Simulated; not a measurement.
# NdGa2K, r2SCAN: a self-consistent calculation at fixed positions

Program: an electronic-structure code (development build), plane waves with its own PAW datasets. The cell is a known structure type with other elements put in, at an estimated volume. It was generated, and needn't be a real material.

## Input

Lengths are in Å, energies in eV and positions fractional. Keys for the starting density, mixing and convergence are left out.

```yaml
crystal:
  lattice:
    - [2.127225, 3.684458, 0.0]
    - [-2.127225, 3.684458, 0.0]
    - [0.0, -2.456305, 7.570092]
  atoms:
    - { symbol: Nd, position: [0.0, 0.0, 0.0] }
    - { symbol: Ga, position: [0.26155, 0.26155, 0.78465] }
    - { symbol: Ga, position: [0.73845, 0.73845, 0.21535] }
    - { symbol: K, position: [0.5, 0.5, 0.5] }
kpoints:
  mp_grid: { grid: [5, 5, 3], shift: [0.5, 0.5, 0.5] }
magnetization:
  spin_polarized: false
scf:
  occupations: { method: fermi_dirac }
  lower_state_search: standard
hamiltonian:
  pseudopotentials: { kind: paw }
  xc: r2scan
basis:
  ecutwfc: 500
```

## Result

- Free energy: -16464.7308 eV per cell, -4116.1827 eV per atom (its zero depends on the PAW datasets)
- Energy extrapolated to zero smearing: -16464.5159 eV per cell
- Valence electrons: 49
- k-points at the start of the run: 38 (the crystal's symmetry wasn't imposed)
- Spin: not polarised

Electrons near each atom are the smooth valence density's integral over a sphere (radii in Å: Nd 1.40, Ga 1.40, K 1.40). The spheres may overlap, only waves up to 11 Å⁻¹ are summed, and the values aren't ionic charges.

| Atom | Electrons |
|---|---|
| Nd 1 | 11.51 |
| Ga 2 | 11.91 |
| Ga 3 | 11.91 |
| K 4 | 7.90 |

Long-wave Fourier components of the smooth valence density, as its integral over the cell times exp(-iG·r), in electrons:

| h k l | d, Å | Re | Im |
|---|---|---|---|
| 0 0 1 | 7.570 | 9.47 | 0.00 |
| 0 0 2 | 3.785 | -4.08 | 0.00 |
| 0 1 0 | 3.637 | 0.61 | 0.00 |
| 1 0 0 | 3.637 | 0.62 | 0.00 |
| 1 1 -1 | 3.637 | 0.62 | 0.00 |
| 0 1 -1 | 3.505 | -5.97 | 0.00 |
| 1 0 -1 | 3.505 | -5.97 | 0.00 |
| 1 1 0 | 3.505 | -5.97 | 0.00 |
| 0 1 1 | 3.091 | 29.5 | 0.00 |
| 1 0 1 | 3.091 | 29.5 | 0.00 |
| 1 1 -2 | 3.091 | 29.4 | 0.00 |
| 0 1 -2 | 2.861 | -4.99 | 0.00 |
| 1 0 -2 | 2.861 | -4.99 | 0.00 |
| 1 1 1 | 2.861 | -4.99 | 0.00 |

This state isn't known to be the ground state.
